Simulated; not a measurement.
# K2OsBr6, PBE: a self-consistent calculation at fixed positions

Program: an electronic-structure code (development build), plane waves with its own PAW datasets. The cell is a known structure type with other elements put in, then strained and with its atoms displaced. It was generated, and needn't be a real material.

## Input

Lengths are in Å, energies in eV and positions fractional. Keys for the starting density, mixing and convergence are left out.

```yaml
crystal:
  lattice:
    - [-0.051019, 5.187256, 5.083049]
    - [5.056223, -0.014121, 5.046151]
    - [5.007424, 5.101559, 0.034678]
  atoms:
    - { symbol: K, position: [0.253462, 0.246931, 0.246876] }
    - { symbol: K, position: [0.754308, 0.745982, 0.729307] }
    - { symbol: Os, position: [0.999769, 0.018365, 0.996955] }
    - { symbol: Br, position: [0.748234, 0.238947, 0.244891] }
    - { symbol: Br, position: [0.242805, 0.761037, 0.229585] }
    - { symbol: Br, position: [0.238205, 0.740601, 0.771733] }
    - { symbol: Br, position: [0.747801, 0.240804, 0.759687] }
    - { symbol: Br, position: [0.226003, 0.243059, 0.75836] }
    - { symbol: Br, position: [0.747054, 0.773136, 0.243989] }
kpoints:
  mp_grid: { grid: [3, 3, 3], shift: [0.0, 0.5, 0.0] }
magnetization:
  spin_polarized: false
scf:
  occupations: { method: fermi_dirac }
  lower_state_search: "off"
hamiltonian:
  pseudopotentials: { kind: paw }
  xc: pbe
basis:
  ecutwfc: 420
```

## Result

- Free energy: -31166.5576 eV per cell, -3462.9508 eV per atom (its zero depends on the PAW datasets)
- Energy extrapolated to zero smearing: -31166.4228 eV per cell
- Valence electrons: 76
- k-points at the start of the run: 14
- Spin: not polarised

Electrons near each atom are the smooth valence density's integral over a sphere (radii in Å: K 1.40, Os 1.40, Br 1.40). The spheres may overlap, only waves up to 11 Å⁻¹ are summed, and the values aren't ionic charges.

| Atom | Electrons |
|---|---|
| K 1 | 7.80 |
| K 2 | 7.80 |
| Os 3 | 14.96 |
| Br 4 | 6.19 |
| Br 5 | 6.14 |
| Br 6 | 6.10 |
| Br 7 | 6.11 |
| Br 8 | 6.27 |
| Br 9 | 6.13 |

Long-wave Fourier components of the smooth valence density, as its integral over the cell times exp(-iG·r), in electrons:

| h k l | d, Å | Re | Im |
|---|---|---|---|
| 1 0 0 | 5.937 | 14.9 | 0.15 |
| 0 1 0 | 5.881 | 15.2 | -1.51 |
| 1 1 1 | 5.859 | 16.7 | -0.99 |
| 0 0 1 | 5.807 | 15.1 | 0.16 |
| 1 0 1 | 5.150 | 9.24 | -0.40 |
| 0 1 1 | 5.057 | 9.12 | -3.04 |
| 1 1 0 | 5.047 | 9.11 | -0.44 |
| 1 -1 0 | 3.644 | 14.4 | 1.62 |
| 2 1 1 | 3.630 | 14.6 | -1.22 |
| 0 1 -1 | 3.580 | 14.4 | -0.56 |
| 1 1 2 | 3.574 | 14.3 | 0.33 |
| 1 0 -1 | 3.572 | 14.4 | -2.78 |
| 1 2 1 | 3.572 | 14.3 | -1.46 |
| 2 0 1 | 3.124 | 9.56 | 0.23 |

This state isn't known to be the ground state.
